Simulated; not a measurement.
# Ho2Cl6Cs2, PBE +U: a self-consistent calculation at fixed positions

Program: an electronic-structure code (development build), plane waves with its own PAW datasets. The cell is a known structure type with other elements put in, at an estimated volume. It was generated, and needn't be a real material.

## Input

Lengths are in Å, energies in eV and positions fractional. Keys for the starting density, mixing and convergence are left out.

```yaml
crystal:
  lattice:
    - [0.0, 7.41937895, 0.0]
    - [7.41937895, 0.0, 0.0]
    - [3.70968948, 3.70968948, -5.39499207]
  atoms:
    - { symbol: Ho, position: [0.5, 0.5, 0.0], spin: 4.0 }
    - { symbol: Cl, position: [0.225, 0.225, 0.55] }
    - { symbol: Cl, position: [0.775, 0.775, 0.45] }
    - { symbol: Cs, position: [0.75, 0.25, 0.5] }
    - { symbol: Cs, position: [0.25, 0.75, 0.5] }
    - { symbol: Cl, position: [0.273, 0.273, 0.0] }
    - { symbol: Cl, position: [0.273, 0.727, 0.0] }
    - { symbol: Cl, position: [0.727, 0.727, 0.0] }
    - { symbol: Cl, position: [0.727, 0.273, 0.0] }
    - { symbol: Ho, position: [0.0, 0.0, 0.0], spin: 4.0 }
kpoints:
  mp_grid: { grid: [3, 3, 4], shift: [0.0, 0.0, 0.0] }
magnetization:
  spin_polarized: true
scf:
  occupations: { method: fermi_dirac }
hamiltonian:
  pseudopotentials: { kind: paw }
  xc: pbe
  hubbard:
    projectors: all-electron-ortho-atomic
    sites: [{ species: Ho, l: f, u_eff: 5.35 }]
total_charge: 2
basis:
  ecutwfc: 420
```

## Result

- Free energy: -40490.0677 eV per cell, -4049.0068 eV per atom (its zero depends on the PAW datasets)
- Energy extrapolated to zero smearing: -40490.0677 eV per cell
- Valence electrons: 100
- k-points at the start of the run: 14
- Spin: collinear
- Total spin moment of the cell: about 8.0 μB

Electrons near each atom are the smooth valence density's integral over a sphere (radii in Å: Ho 1.40, Cl 1.28, Cs 1.40). The spheres may overlap, only waves up to 11 Å⁻¹ are summed, and the values aren't ionic charges. The spin moments are the program's own, from other spheres that don't overlap.

| Atom | Electrons | Spin moment, μB |
|---|---|---|
| Ho 1 | 18.99 | 3.94 |
| Cl 2 | 6.26 | 0.00 |
| Cl 3 | 6.26 | 0.00 |
| Cs 4 | 6.64 | 0.00 |
| Cs 5 | 6.64 | 0.00 |
| Cl 6 | 6.29 | 0.00 |
| Cl 7 | 6.29 | 0.00 |
| Cl 8 | 6.29 | 0.00 |
| Cl 9 | 6.29 | 0.00 |
| Ho 10 | 18.64 | 3.95 |

Long-wave Fourier components of the smooth valence density, as its integral over the cell times exp(-iG·r), in electrons:

| h k l | d, Å | Re | Im |
|---|---|---|---|
| 0 1 0 | 6.114 | -1.66 | 0.00 |
| 1 0 0 | 6.114 | -1.66 | 0.00 |
| 0 1 1 | 6.114 | -1.66 | 0.00 |
| 1 0 1 | 6.114 | -1.66 | 0.00 |
| 0 0 1 | 5.395 | 34.7 | 0.00 |
| 1 1 1 | 5.246 | 34.4 | 0.00 |
| 1 -1 0 | 5.246 | 34.4 | 0.00 |
| 1 1 0 | 3.761 | 30.8 | 0.00 |
| 1 1 2 | 3.761 | 30.8 | 0.00 |
| 1 -1 1 | 3.761 | 30.8 | 0.00 |
| 1 -1 -1 | 3.761 | 30.8 | 0.00 |
| 0 2 1 | 3.710 | 30.4 | 0.00 |
| 2 0 1 | 3.710 | 30.4 | 0.00 |
| 0 1 -1 | 3.236 | -6.15 | 0.00 |

This state isn't known to be the ground state. An open f shell has many self-consistent states, and a run often ends in a higher one.
